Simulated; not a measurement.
# Ru2Br6, a composed functional: a self-consistent calculation at fixed positions

Program: an electronic-structure code (development build), plane waves with its own PAW datasets. The cell matches entry 4000458 of the Crystallography Open Database, at 0.996 times its volume per atom.

## Input

Lengths are in Å, energies in eV and positions fractional. Keys for the starting density, mixing and convergence are left out.

```yaml
crystal:
  lattice:
    - [6.48913357, 0.0, 0.0]
    - [-3.24456678, 5.61975862, 0.0]
    - [0.0, 0.0, 5.86226737]
  atoms:
    - { symbol: Ru, position: [0.0, 0.0, 0.0] }
    - { symbol: Ru, position: [0.0, 0.0, 0.5] }
    - { symbol: Br, position: [0.3115, 0.3115, 0.25] }
    - { symbol: Br, position: [0.0, 0.3115, 0.75] }
    - { symbol: Br, position: [0.6885, 0.0, 0.25] }
    - { symbol: Br, position: [0.6885, 0.6885, 0.75] }
    - { symbol: Br, position: [0.0, 0.6885, 0.25] }
    - { symbol: Br, position: [0.3115, 0.0, 0.75] }
kpoints:
  mp_grid: { grid: [3, 3, 3], shift: [0.0, 0.0, 0.0] }
magnetization:
  spin_polarized: false
scf:
  occupations: { method: fermi_dirac, width: 0.0286 }
  lower_state_search: "off"
hamiltonian:
  pseudopotentials: { kind: paw }
  xc:
    exchange: { pbe: { weight: 1.0, kappa: 1.154, mu: 0.2341 } }
    correlation: pbesol
basis:
  ecutwfc: 420
```

## Result

- Free energy: -28617.5343 eV per cell, -3577.1918 eV per atom (its zero depends on the PAW datasets)
- Energy extrapolated to zero smearing: -28617.5199 eV per cell
- Valence electrons: 74
- k-points at the start of the run: 6
- Spin: not polarised

Electrons near each atom are the smooth valence density's integral over a sphere (radii in Å: Ru 1.40, Br 1.40). The spheres may overlap, only waves up to 11 Å⁻¹ are summed, and the values aren't ionic charges.

| Atom | Electrons |
|---|---|
| Ru 1 | 15.19 |
| Ru 2 | 15.19 |
| Br 3 | 6.13 |
| Br 4 | 6.13 |
| Br 5 | 6.13 |
| Br 6 | 6.13 |
| Br 7 | 6.13 |
| Br 8 | 6.13 |

Long-wave Fourier components of the smooth valence density, as its integral over the cell times exp(-iG·r), in electrons:

| h k l | d, Å | Re | Im |
|---|---|---|---|
| 0 1 0 | 5.620 | 29.8 | 0.00 |
| 1 0 0 | 5.620 | 29.8 | 0.00 |
| 1 -1 0 | 5.620 | 29.8 | 0.00 |
| 1 1 0 | 3.245 | 11.1 | 0.00 |
| 1 -2 0 | 3.245 | 11.1 | 0.00 |
| 2 -1 0 | 3.245 | 11.1 | 0.00 |
| 0 0 2 | 2.931 | 2.39 | 0.00 |
| 1 1 1 | 2.839 | 12.8 | 0.00 |
| 1 1 -1 | 2.839 | -12.8 | 0.00 |
| 1 -2 1 | 2.839 | 12.8 | 0.00 |
| 1 -2 -1 | 2.839 | -12.8 | 0.00 |
| 2 -1 1 | 2.839 | -12.8 | 0.00 |
| 2 -1 -1 | 2.839 | 12.8 | 0.00 |
| 0 2 0 | 2.810 | 15.5 | 0.00 |

This state isn't known to be the ground state.
